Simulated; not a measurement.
# Nb2Zn2Se2, PBEsol: a self-consistent calculation at fixed positions

Program: an electronic-structure code (development build), plane waves with its own PAW datasets. The cell is a known structure type with other elements put in, at an estimated volume. It was generated, and needn't be a real material.

## Input

Lengths are in Å, energies in eV and positions fractional. Keys for the starting density, mixing and convergence are left out.

```yaml
crystal:
  lattice:
    - [0.0, 0.0, 4.70655737]
    - [3.37981775, 0.0, 0.0]
    - [1.68990838, 6.01865258, -2.35327869]
  atoms:
    - { symbol: Nb, position: [0.6188, 0.8812, 0.2376] }
    - { symbol: Nb, position: [0.3812, 0.1188, 0.7624] }
    - { symbol: Zn, position: [0.221, 0.5, 0.0] }
    - { symbol: Zn, position: [0.779, 0.5, 0.0] }
    - { symbol: Se, position: [0.211, 0.789, 0.422] }
    - { symbol: Se, position: [0.789, 0.211, 0.578] }
kpoints:
  mp_grid: { grid: [4, 6, 3], shift: [0.0, 0.0, 0.0] }
magnetization:
  spin_polarized: false
scf:
  occupations: { method: gaussian, width: 0.0231 }
  lower_state_search: "off"
hamiltonian:
  pseudopotentials: { kind: paw }
  xc: pbesol
basis:
  ecutwfc: 420
```

## Result

- Free energy: -26400.8019 eV per cell, -4400.1337 eV per atom (its zero depends on the PAW datasets)
- Energy extrapolated to zero smearing: -26400.7999 eV per cell
- Valence electrons: 82
- k-points at the start of the run: 38
- Spin: not polarised

Electrons near each atom are the smooth valence density's integral over a sphere (radii in Å: Nb 1.40, Zn 1.40, Se 1.40). The spheres may overlap, only waves up to 11 Å⁻¹ are summed, and the values aren't ionic charges.

| Atom | Electrons |
|---|---|
| Nb 1 | 11.65 |
| Nb 2 | 11.65 |
| Zn 3 | 11.96 |
| Zn 4 | 11.96 |
| Se 5 | 15.30 |
| Se 6 | 15.30 |

Long-wave Fourier components of the smooth valence density, as its integral over the cell times exp(-iG·r), in electrons:

| h k l | d, Å | Re | Im |
|---|---|---|---|
| 0 0 1 | 6.019 | -1.93 | 0.00 |
| 1 0 0 | 4.383 | -3.81 | 0.00 |
| 1 0 -1 | 4.383 | -3.81 | 0.00 |
| 0 1 0 | 3.254 | -1.14 | 0.00 |
| 0 1 1 | 3.254 | -1.15 | 0.00 |
| 1 0 1 | 3.053 | -3.14 | 0.00 |
| 1 0 -2 | 3.053 | -3.13 | 0.00 |
| 0 0 2 | 3.009 | 15.7 | 0.00 |
| 1 1 0 | 2.745 | 5.34 | 0.00 |
| 1 -1 -1 | 2.745 | 5.35 | 0.00 |
| 0 1 2 | 2.585 | -35.4 | 0.00 |
| 0 1 -1 | 2.585 | -35.4 | 0.00 |
| 1 1 1 | 2.498 | -20.3 | 0.00 |
| 1 1 -1 | 2.498 | -20.3 | 0.00 |

This state isn't known to be the ground state.
